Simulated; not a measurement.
# O6Ba2MoMn, BLYP: a self-consistent calculation at fixed positions

Program: an electronic-structure code (development build), plane waves with its own PAW datasets. The cell is strained, with displaced atoms. It was generated, and needn't be a real material.

## Input

Lengths are in Å, energies in eV and positions fractional. Keys for the starting density, mixing and convergence are left out.

```yaml
crystal:
  lattice:
    - [-0.008607, 3.812845, 4.132855]
    - [4.333834, -0.207631, 4.331879]
    - [4.203096, 3.88113, -0.076892]
  atoms:
    - { symbol: O, position: [0.746381, 0.257014, 0.243236], spin: 0.0 }
    - { symbol: O, position: [0.281198, 0.753859, 0.26989], spin: 0.0 }
    - { symbol: O, position: [0.24644, 0.764429, 0.725389], spin: 0.0 }
    - { symbol: O, position: [0.733501, 0.287509, 0.708572], spin: 0.0 }
    - { symbol: O, position: [0.3, 0.222878, 0.707912], spin: 0.0 }
    - { symbol: O, position: [0.738229, 0.744435, 0.245308], spin: 0.0 }
    - { symbol: Ba, position: [0.221769, 0.270301, 0.256852], spin: 0.0 }
    - { symbol: Ba, position: [0.746104, 0.745469, 0.752845], spin: 0.0 }
    - { symbol: Mo, position: [0.511519, 0.506721, 0.492328], spin: 2.0 }
    - { symbol: Mn, position: [0.976279, 0.973617, 0.030222], spin: -4.5 }
kpoints:
  mp_grid: { grid: [4, 4, 4], shift: [0.5, 0.5, 0.0] }
magnetization:
  spin_polarized: true
scf:
  occupations: { method: fermi_dirac }
hamiltonian:
  pseudopotentials: { kind: paw }
  xc: blyp
basis:
  ecutwfc: 420
```

## Result

- Free energy: -24235.8313 eV per cell, -2423.5831 eV per atom (its zero depends on the PAW datasets)
- Energy extrapolated to zero smearing: -24235.7981 eV per cell
- Valence electrons: 85
- k-points at the start of the run: 32
- Spin: collinear
- Total spin moment of the cell: about -4.7 μB

Electrons near each atom are the smooth valence density's integral over a sphere (radii in Å: O 0.95, Ba 1.40, Mo 1.40, Mn 1.40). The spheres may overlap, only waves up to 11 Å⁻¹ are summed, and the values aren't ionic charges. The spin moments are the program's own, from other spheres that don't overlap.

| Atom | Electrons | Spin moment, μB |
|---|---|---|
| O 1 | 5.64 | -0.06 |
| O 2 | 5.78 | -0.04 |
| O 3 | 5.64 | -0.04 |
| O 4 | 5.82 | -0.04 |
| O 5 | 5.61 | -0.02 |
| O 6 | 5.73 | -0.06 |
| Ba 7 | 7.40 | 0.00 |
| Ba 8 | 7.39 | 0.00 |
| Mo 9 | 13.73 | -0.04 |
| Mn 10 | 14.20 | -3.70 |

Long-wave Fourier components of the smooth valence density, as its integral over the cell times exp(-iG·r), in electrons:

| h k l | d, Å | Re | Im |
|---|---|---|---|
| 0 1 0 | 5.008 | 0.69 | 2.76 |
| 0 0 1 | 4.807 | -2.28 | -3.25 |
| 1 0 0 | 4.698 | -0.79 | 2.94 |
| 1 1 1 | 4.675 | -0.76 | 2.38 |
| 0 1 1 | 4.270 | 20.8 | 2.27 |
| 1 1 0 | 4.262 | 20.5 | -0.11 |
| 1 0 1 | 3.943 | 21.8 | -0.11 |
| 1 2 1 | 3.058 | 15.3 | -2.19 |
| 0 1 -1 | 2.995 | 15.4 | 3.40 |
| 1 0 -1 | 2.977 | 15.4 | 5.37 |
| 1 -1 0 | 2.945 | 15.0 | -2.87 |
| 1 1 2 | 2.851 | 15.2 | 0.54 |
| 2 1 1 | 2.803 | 14.7 | 4.27 |
| 1 2 0 | 2.630 | 2.77 | 5.60 |

This state isn't known to be the ground state.
